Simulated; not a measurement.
# Re3Ga, r2SCAN: a self-consistent calculation at fixed positions

Program: an electronic-structure code (development build), plane waves with its own PAW datasets. The cell is a known structure type with other elements put in, at an estimated volume. It was generated, and needn't be a real material.

## Input

Lengths are in Å, energies in eV and positions fractional. Keys for the starting density, mixing and convergence are left out.

```yaml
crystal:
  lattice:
    - [3.904316, 0.0, 0.0]
    - [0.0, 3.904316, 0.0]
    - [0.0, 0.0, 3.904316]
  atoms:
    - { symbol: Re, position: [0.0, 0.5, 0.5] }
    - { symbol: Re, position: [0.5, 0.0, 0.5] }
    - { symbol: Re, position: [0.5, 0.5, 0.0] }
    - { symbol: Ga, position: [0.0, 0.0, 0.0] }
kpoints:
  mp_grid: { grid: [5, 5, 5], shift: [0.0, 0.0, 0.0] }
magnetization:
  spin_polarized: false
scf:
  occupations: { method: fermi_dirac, width: 0.058 }
  lower_state_search: "off"
hamiltonian:
  pseudopotentials: { kind: paw }
  xc: r2scan
basis:
  ecutwfc: 500
```

## Result

- Free energy: -36431.0956 eV per cell, -9107.7739 eV per atom (its zero depends on the PAW datasets)
- Energy extrapolated to zero smearing: -36431.0603 eV per cell
- Valence electrons: 58
- k-points at the start of the run: 10
- Spin: not polarised

Electrons near each atom are the smooth valence density's integral over a sphere (radii in Å: Re 1.40, Ga 1.40). The spheres may overlap, only waves up to 11 Å⁻¹ are summed, and the values aren't ionic charges.

| Atom | Electrons |
|---|---|
| Re 1 | 13.81 |
| Re 2 | 13.81 |
| Re 3 | 13.81 |
| Ga 4 | 12.57 |

Long-wave Fourier components of the smooth valence density, as its integral over the cell times exp(-iG·r), in electrons:

| h k l | d, Å | Re | Im |
|---|---|---|---|
| 0 0 1 | 3.904 | -0.11 | 0.00 |
| 0 1 0 | 3.904 | -0.11 | 0.00 |
| 1 0 0 | 3.904 | -0.11 | 0.00 |
| 0 1 1 | 2.761 | 1.22 | 0.00 |
| 0 1 -1 | 2.761 | 1.22 | 0.00 |
| 1 0 1 | 2.761 | 1.22 | 0.00 |
| 1 0 -1 | 2.761 | 1.22 | 0.00 |
| 1 1 0 | 2.761 | 1.22 | 0.00 |
| 1 -1 0 | 2.761 | 1.22 | 0.00 |
| 1 1 1 | 2.254 | 24.3 | 0.00 |
| 1 1 -1 | 2.254 | 24.3 | 0.00 |
| 1 -1 1 | 2.254 | 24.3 | 0.00 |
| 1 -1 -1 | 2.254 | 24.3 | 0.00 |
| 0 0 2 | 1.952 | 19.7 | 0.00 |

This state isn't known to be the ground state.
